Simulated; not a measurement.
# Br2FPbCs, a composed functional: a self-consistent calculation at fixed positions

Program: an electronic-structure code (development build), plane waves with its own PAW datasets. The cell is a crystal's, with a point defect. It was generated, and needn't be a real material.

## Input

Lengths are in Å, energies in eV and positions fractional. Keys for the starting density, mixing and convergence are left out.

```yaml
crystal:
  lattice:
    - [5.558738, -0.019303, 0.139663]
    - [-0.019303, 5.601787, -0.027803]
    - [0.139663, -0.027803, 5.605307]
  atoms:
    - { symbol: Br, position: [0.056178, 0.485698, 0.48548] }
    - { symbol: Br, position: [0.502319, 0.071977, 0.486495] }
    - { symbol: F, position: [0.53763, 0.537102, 0.030533] }
    - { symbol: Pb, position: [0.541698, 0.51723, 0.494618] }
    - { symbol: Cs, position: [0.019643, 0.975999, 0.955045] }
kpoints:
  mp_grid: { grid: [2, 2, 2], shift: [0, 0, 0] }
magnetization:
  spin_polarized: false
scf:
  occupations: { method: gaussian, width: 0.0996 }
hamiltonian:
  pseudopotentials: { kind: paw }
  xc: { preset: r2scan0, exx: 0.208 }
basis:
  ecutwfc: 500
```

## Result

The hybrid ran on the mesh above. Its free energy and density were then corrected to a 3×3×3 mesh, by adding the change that an r2SCAN run showed between the two meshes.

- Free energy: -24004.1865 eV per cell, -4800.8373 eV per atom (its zero depends on the PAW datasets)
- Valence electrons: 44
- k-points at the start of the run: 8
- Spin: not polarised

Electrons near each atom are the smooth valence density's integral over a sphere (radii in Å: Br 1.40, F 0.96, Pb 1.40, Cs 1.40). The spheres may overlap, only waves up to 11 Å⁻¹ are summed, and the values aren't ionic charges.

| Atom | Electrons |
|---|---|
| Br 1 | 6.19 |
| Br 2 | 6.22 |
| F 3 | 6.67 |
| Pb 4 | 11.93 |
| Cs 5 | 6.66 |

Long-wave Fourier components of the smooth valence density, as its integral over the cell times exp(-iG·r), in electrons:

| h k l | d, Å | Re | Im |
|---|---|---|---|
| 0 1 0 | 5.601 | -12.1 | 0.83 |
| 0 0 1 | 5.600 | -9.57 | -0.88 |
| 1 0 0 | 5.553 | -11.5 | 1.89 |
| 1 0 1 | 4.045 | 8.18 | 2.65 |
| 0 1 -1 | 3.979 | 8.14 | 0.51 |
| 1 -1 0 | 3.957 | 12.2 | -2.64 |
| 0 1 1 | 3.941 | 7.88 | 6.06 |
| 1 1 0 | 3.931 | 10.9 | -3.09 |
| 1 0 -1 | 3.848 | 6.97 | -2.77 |
| 1 -1 1 | 3.298 | 7.37 | 0.38 |
| 1 1 1 | 3.261 | 6.76 | -1.64 |
| 1 1 -1 | 3.175 | 7.24 | -2.09 |
| 1 -1 -1 | 3.169 | 6.45 | 0.23 |
| 0 2 0 | 2.801 | 18.0 | -4.82 |

This state isn't known to be the ground state.
